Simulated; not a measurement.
# GdS, PBE +U with spin-orbit coupling: a self-consistent calculation at fixed positions

Program: an electronic-structure code (development build), plane waves with its own PAW datasets. The cell is a known structure type with other elements put in, at an estimated volume. It was generated, and needn't be a real material.

## Input

Lengths are in Å, energies in eV and positions fractional. Keys for the starting density, mixing and convergence are left out.

```yaml
crystal:
  lattice:
    - [0.0, 2.808049, 2.808049]
    - [2.808049, 0.0, 2.808049]
    - [2.808049, 2.808049, 0.0]
  atoms:
    - { symbol: Gd, position: [0.0, 0.0, 0.0], spin: 7, spin_axis: [0.70711, 0.70711, 0.0] }
    - { symbol: S, position: [0.5, 0.5, 0.5] }
kpoints:
  mp_grid: { grid: [6, 6, 6], shift: [0.0, 0.0, 0.0] }
magnetization:
  noncollinear: true
  spin_orbit: true
scf:
  occupations: { method: fermi_dirac, width: 0.012 }
hamiltonian:
  pseudopotentials: { kind: paw_fr }
  xc: pbe
  hubbard:
    projectors: all-electron-ortho-atomic
    sites: [{ species: Gd, l: f, u_eff: 4.25 }]
basis:
  ecutwfc: 420
```

## Result

- Free energy: -10248.3347 eV per cell, -5124.1673 eV per atom (its zero depends on the PAW datasets)
- Energy extrapolated to zero smearing: -10248.3344 eV per cell
- Valence electrons: 24
- k-points at the start of the run: 46
- Spin: spinor wavefunctions
- Total spin moment of the cell: about (5.0, 5.0, 0.0) μB

Electrons near each atom are the smooth valence density's integral over a sphere (radii in Å: Gd 1.40, S 1.32). The spheres may overlap, only waves up to 11 Å⁻¹ are summed, and the values aren't ionic charges. The spin moments are the program's own, under a smooth weight round each atom that overlaps its neighbours', so an atom can show some of a neighbour's spin and they needn't add up to the total.

| Atom | Electrons | Spin moment (x, y, z), μB |
|---|---|---|
| Gd 1 | 15.75 | 4.72, 4.72, 0.00 |
| S 2 | 5.49 | -0.01, -0.01, 0.00 |

Eigenvalues of the Hubbard occupation matrices (spin and orbital together):

- Gd 1 4f: 0.01 0.01 0.01 0.01 0.01 0.01 0.01 1.00 1.00 1.00 1.00 1.00 1.00 1.00

Long-wave Fourier components of the smooth valence density, as its integral over the cell times exp(-iG·r), in electrons:

| h k l | d, Å | Re | Im |
|---|---|---|---|
| 0 0 1 | 3.243 | 8.06 | 0.00 |
| 0 1 0 | 3.243 | 8.06 | 0.00 |
| 1 0 0 | 3.243 | 8.06 | 0.00 |
| 1 1 1 | 3.243 | 8.06 | 0.00 |
| 0 1 1 | 2.808 | 12.1 | 0.00 |
| 1 0 1 | 2.808 | 12.1 | 0.00 |
| 1 1 0 | 2.808 | 12.1 | 0.00 |
| 0 1 -1 | 1.986 | 7.19 | 0.00 |
| 1 0 -1 | 1.986 | 7.19 | 0.00 |
| 1 1 2 | 1.986 | 7.18 | 0.00 |
| 1 -1 0 | 1.986 | 7.19 | 0.00 |
| 1 2 1 | 1.986 | 7.19 | 0.00 |
| 2 1 1 | 1.986 | 7.19 | 0.00 |
| 0 1 2 | 1.693 | 4.60 | 0.00 |

This state isn't known to be the ground state.
